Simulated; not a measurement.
# SmCo2, PBE: a self-consistent calculation at fixed positions

Program: an electronic-structure code (development build), plane waves with its own PAW datasets. The cell is a known structure type with other elements put in, at an estimated volume. It was generated, and needn't be a real material.

## Input

Lengths are in Å, energies in eV and positions fractional. Keys for the starting density, mixing and convergence are left out.

```yaml
crystal:
  lattice:
    - [0.0, 3.1493832, 3.1493832]
    - [3.1493832, 0.0, 3.1493832]
    - [3.1493832, 3.1493832, 0.0]
  atoms:
    - { symbol: Sm, position: [0.0, 0.0, 0.0] }
    - { symbol: Co, position: [0.25, 0.25, 0.25] }
    - { symbol: Co, position: [0.75, 0.75, 0.75] }
kpoints:
  mp_grid: { grid: [5, 5, 5], shift: [0.0, 0.0, 0.0] }
magnetization:
  spin_polarized: true
scf:
  occupations: { method: cold, width: 0.0375 }
hamiltonian:
  pseudopotentials: { kind: paw }
  xc: pbe
basis:
  ecutwfc: 420
```

## Result

- Free energy: -18493.8844 eV per cell, -6164.6281 eV per atom (its zero depends on the PAW datasets)
- Energy extrapolated to zero smearing: -18493.8834 eV per cell
- Valence electrons: 50
- k-points at the start of the run: 10
- Spin: collinear
- Total spin moment of the cell: about 3.5 μB

Electrons near each atom are the smooth valence density's integral over a sphere (radii in Å: Sm 1.40, Co 1.39). The spheres may overlap, only waves up to 11 Å⁻¹ are summed, and the values aren't ionic charges. The spin moments are the program's own, from other spheres that don't overlap.

| Atom | Electrons | Spin moment, μB |
|---|---|---|
| Sm 1 | 14.02 | 5.47 |
| Co 2 | 16.41 | -1.30 |
| Co 3 | 16.41 | -1.30 |

Long-wave Fourier components of the smooth valence density, as its integral over the cell times exp(-iG·r), in electrons:

| h k l | d, Å | Re | Im |
|---|---|---|---|
| 0 1 0 | 3.637 | 10.2 | 0.00 |
| 1 0 0 | 3.637 | 10.2 | 0.00 |
| 0 0 1 | 3.637 | 10.2 | 0.00 |
| 1 1 1 | 3.637 | 10.2 | 0.00 |
| 0 1 1 | 3.149 | -16.6 | 0.00 |
| 1 0 1 | 3.149 | -16.6 | 0.00 |
| 1 1 0 | 3.149 | -16.6 | 0.00 |
| 0 1 -1 | 2.227 | 27.0 | 0.00 |
| 1 0 -1 | 2.227 | 27.0 | 0.00 |
| 1 1 2 | 2.227 | 27.0 | 0.00 |
| 1 2 1 | 2.227 | 27.0 | 0.00 |
| 1 -1 0 | 2.227 | 27.0 | 0.00 |
| 2 1 1 | 2.227 | 27.0 | 0.00 |
| 2 2 1 | 1.899 | 4.57 | 0.00 |

This state isn't known to be the ground state. An open f shell has many self-consistent states, and a run often ends in a higher one.
